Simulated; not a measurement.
# Ge2Fe2Cr2, PBE: a self-consistent calculation at fixed positions

Program: an electronic-structure code (development build), plane waves with its own PAW datasets. The cell is a known structure type with other elements put in, at an estimated volume. It was generated, and needn't be a real material.

## Input

Lengths are in Å, energies in eV and positions fractional. Keys for the starting density, mixing and convergence are left out.

```yaml
crystal:
  lattice:
    - [4.136942, 0.0, 0.0]
    - [-2.068471, 3.582701, 0.0]
    - [0.0, 0.0, 5.201507]
  atoms:
    - { symbol: Ge, position: [0.3333, 0.6667, 0.75] }
    - { symbol: Ge, position: [0.6666, 0.3333, 0.25] }
    - { symbol: Fe, position: [0.3333, 0.6667, 0.25] }
    - { symbol: Fe, position: [0.6666, 0.3333, 0.75] }
    - { symbol: Cr, position: [0.0, 0.0, 0.0] }
    - { symbol: Cr, position: [0.0, 0.0, 0.5] }
kpoints:
  mp_grid: { grid: [5, 5, 4], shift: [0.0, 0.0, 0.5] }
magnetization:
  spin_polarized: false
scf:
  occupations: { method: fermi_dirac }
  lower_state_search: "off"
hamiltonian:
  pseudopotentials: { kind: paw }
  xc: pbe
basis:
  ecutwfc: 420
```

## Result

- Free energy: -24305.8251 eV per cell, -4050.9708 eV per atom (its zero depends on the PAW datasets)
- Energy extrapolated to zero smearing: -24305.6412 eV per cell
- Valence electrons: 88
- k-points at the start of the run: 18
- Spin: not polarised

Electrons near each atom are the smooth valence density's integral over a sphere (radii in Å: Ge 1.40, Fe 1.40, Cr 1.40). The spheres may overlap, only waves up to 11 Å⁻¹ are summed, and the values aren't ionic charges.

| Atom | Electrons |
|---|---|
| Ge 1 | 13.39 |
| Ge 2 | 13.39 |
| Fe 3 | 16.10 |
| Fe 4 | 16.10 |
| Cr 5 | 13.47 |
| Cr 6 | 13.47 |

Long-wave Fourier components of the smooth valence density, as the integral over the cell of the density times exp(-iG·r), in electrons:

| h k l | d, Å | Re | Im |
|---|---|---|---|
| 0 1 0 | 3.583 | -2.28 | 0.00 |
| 1 0 0 | 3.583 | -2.30 | -0.01 |
| 1 -1 0 | 3.583 | -2.30 | -0.01 |
| 0 1 1 | 2.950 | 3.13 | 0.00 |
| 0 1 -1 | 2.950 | -3.13 | 0.00 |
| 1 0 1 | 2.950 | -3.13 | 0.00 |
| 1 0 -1 | 2.950 | 3.13 | 0.00 |
| 1 -1 1 | 2.950 | 3.13 | 0.00 |
| 1 -1 -1 | 2.950 | -3.13 | 0.00 |
| 0 0 2 | 2.601 | -21.9 | 0.00 |
| 0 1 2 | 2.105 | 30.2 | 0.00 |
| 0 1 -2 | 2.105 | 30.2 | 0.00 |
| 1 0 2 | 2.105 | 30.2 | 0.01 |
| 1 0 -2 | 2.105 | 30.2 | 0.01 |

This state isn't known to be the ground state. Spin polarisation was switched off, and a magnetic state may lie much lower.
